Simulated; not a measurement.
# TmSi2Ru2, PBE +U: a self-consistent calculation at fixed positions

Program: an electronic-structure code (development build), plane waves with its own PAW datasets. The cell is strained, with displaced atoms. It was generated, and needn't be a real material.

## Input

Lengths are in Å, energies in eV and positions fractional. Keys for the starting density, mixing and convergence are left out.

```yaml
crystal:
  lattice:
    - [0.059997, 4.240689, 0.102535]
    - [4.067549, 0.059997, 0.03519]
    - [2.023555, 2.033158, -4.870352]
  atoms:
    - { symbol: Tm, position: [0.982457, 0.011574, 0.993029], spin: 2.0 }
    - { symbol: Si, position: [0.331058, 0.32174, 0.281916] }
    - { symbol: Si, position: [0.639932, 0.629288, 0.718587] }
    - { symbol: Ru, position: [0.747707, 0.234639, 0.500081], spin: -2.0 }
    - { symbol: Ru, position: [0.236213, 0.76532, 0.487288], spin: 2.0 }
kpoints:
  mp_grid: { grid: [5, 5, 4], shift: [0.5, 0.5, 0.0] }
magnetization:
  spin_polarized: true
scf:
  occupations: { method: fermi_dirac, width: 0.0184 }
hamiltonian:
  pseudopotentials: { kind: paw }
  xc: pbe
  hubbard:
    projectors: all-electron-ortho-atomic
    sites: [{ species: Tm, l: f, u: 5.79, j: 0.66 }]
basis:
  ecutwfc: 420
```

## Result

- Free energy: -25943.3123 eV per cell, -5188.6625 eV per atom (its zero depends on the PAW datasets)
- Energy extrapolated to zero smearing: -25943.3083 eV per cell
- Valence electrons: 63
- k-points at the start of the run: 51
- Spin: collinear
- Total spin moment of the cell: about 1.8 μB

Electrons near each atom are the smooth valence density's integral over a sphere (radii in Å: Tm 1.40, Si 1.40, Ru 1.40). The spheres may overlap, only waves up to 11 Å⁻¹ are summed, and the values aren't ionic charges. The spin moments are the program's own, from other spheres that don't overlap.

| Atom | Electrons | Spin moment, μB |
|---|---|---|
| Tm 1 | 20.70 | 1.71 |
| Si 2 | 4.20 | 0.00 |
| Si 3 | 3.97 | 0.00 |
| Ru 4 | 15.57 | 0.01 |
| Ru 5 | 15.61 | 0.01 |

Eigenvalues of the Hubbard occupation matrices (spin up; spin down):

- Tm 1 4f: 1.00 1.00 1.00 1.00 1.00 1.00 1.00; 0.01 0.31 1.00 1.00 1.00 1.00 1.00

Long-wave Fourier components of the smooth valence density, as the integral over the cell of the density times exp(-iG·r), in electrons:

| h k l | d, Å | Re | Im |
|---|---|---|---|
| 0 0 1 | 4.934 | -7.99 | -0.20 |
| 1 0 0 | 3.961 | 16.5 | 1.82 |
| 1 0 1 | 3.827 | 13.1 | 2.33 |
| 0 1 0 | 3.780 | 17.8 | -1.60 |
| 0 1 1 | 3.739 | 13.8 | -0.94 |
| 1 1 1 | 2.976 | -1.65 | 0.08 |
| 1 -1 0 | 2.893 | -1.55 | 1.70 |
| 1 0 -1 | 2.660 | 15.9 | 1.10 |
| 1 1 0 | 2.600 | 30.4 | 1.21 |
| 0 1 -1 | 2.577 | 13.0 | -1.36 |
| 1 0 2 | 2.540 | 16.7 | 3.10 |
| 0 1 2 | 2.538 | 15.3 | 0.40 |
| 1 -1 -1 | 2.519 | 29.6 | 2.15 |
| 1 1 2 | 2.499 | 29.5 | 3.75 |

This state isn't known to be the ground state. An open f shell has many self-consistent states, and a run often ends in a higher one.
